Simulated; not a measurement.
# Ga2As2O8, a composed functional: a self-consistent calculation at fixed positions

Program: an electronic-structure code (development build), plane waves with its own PAW datasets. The cell is a known structure type with other elements put in, at an estimated volume. It was generated, and needn't be a real material.

## Input

Lengths are in Å, energies in eV and positions fractional. Keys for the starting density, mixing and convergence are left out.

```yaml
crystal:
  lattice:
    - [3.567658, 3.567658, 0.0]
    - [3.567658, -3.567658, 0.0]
    - [0.0, 0.0, -7.031876]
  atoms:
    - { symbol: Ga, position: [0.183, 0.817, 0.75] }
    - { symbol: Ga, position: [0.817, 0.183, 0.25] }
    - { symbol: As, position: [0.327, 0.327, 0.0] }
    - { symbol: As, position: [0.673, 0.673, 0.5] }
    - { symbol: O, position: [0.635, 0.277, 0.035] }
    - { symbol: O, position: [0.365, 0.723, 0.535] }
    - { symbol: O, position: [0.277, 0.635, 0.965] }
    - { symbol: O, position: [0.723, 0.365, 0.465] }
    - { symbol: O, position: [0.233, 0.163, 0.818] }
    - { symbol: O, position: [0.767, 0.837, 0.318] }
    - { symbol: O, position: [0.163, 0.233, 0.182] }
    - { symbol: O, position: [0.837, 0.767, 0.682] }
kpoints:
  mp_grid: { grid: [4, 4, 3], shift: [0.0, 0.0, 0.5] }
magnetization:
  spin_polarized: false
scf:
  occupations: { method: fermi_dirac }
  lower_state_search: "off"
hamiltonian:
  pseudopotentials: { kind: paw }
  xc: { exchange: r2scan, correlation: pbe }
basis:
  ecutwfc: 500
```

## Result

- Free energy: -21854.6681 eV per cell, -1821.2223 eV per atom (its zero depends on the PAW datasets)
- Energy extrapolated to zero smearing: -21854.6681 eV per cell
- Valence electrons: 104
- k-points at the start of the run: 14
- Spin: not polarised

Electrons near each atom are the smooth valence density's integral over a sphere (radii in Å: Ga 1.40, As 1.40, O 0.95). The spheres may overlap, only waves up to 11 Å⁻¹ are summed, and the values aren't ionic charges.

| Atom | Electrons |
|---|---|
| Ga 1 | 13.29 |
| Ga 2 | 13.29 |
| As 3 | 18.36 |
| As 4 | 18.36 |
| O 5 | 6.00 |
| O 6 | 6.00 |
| O 7 | 6.00 |
| O 8 | 6.00 |
| O 9 | 6.01 |
| O 10 | 6.01 |
| O 11 | 6.01 |
| O 12 | 6.01 |

Long-wave Fourier components of the smooth valence density, as its integral over the cell times exp(-iG·r), in electrons:

| h k l | d, Å | Re | Im |
|---|---|---|---|
| 0 1 0 | 5.045 | -4.83 | 0.00 |
| 1 0 0 | 5.045 | -4.83 | 0.00 |
| 0 1 1 | 4.099 | -23.8 | -30.6 |
| 0 1 -1 | 4.099 | 23.8 | -30.6 |
| 1 0 1 | 4.099 | 23.8 | -30.6 |
| 1 0 -1 | 4.099 | -23.8 | -30.6 |
| 1 1 0 | 3.568 | 8.15 | 0.00 |
| 1 -1 0 | 3.568 | 14.0 | 0.00 |
| 0 0 2 | 3.516 | 6.97 | 0.00 |
| 1 1 1 | 3.182 | 0.00 | 21.4 |
| 1 1 -1 | 3.182 | 0.00 | 21.4 |
| 1 -1 1 | 3.182 | 17.7 | 0.00 |
| 1 -1 -1 | 3.182 | -17.7 | 0.00 |
| 0 1 2 | 2.885 | -26.4 | 0.92 |

This state isn't known to be the ground state.
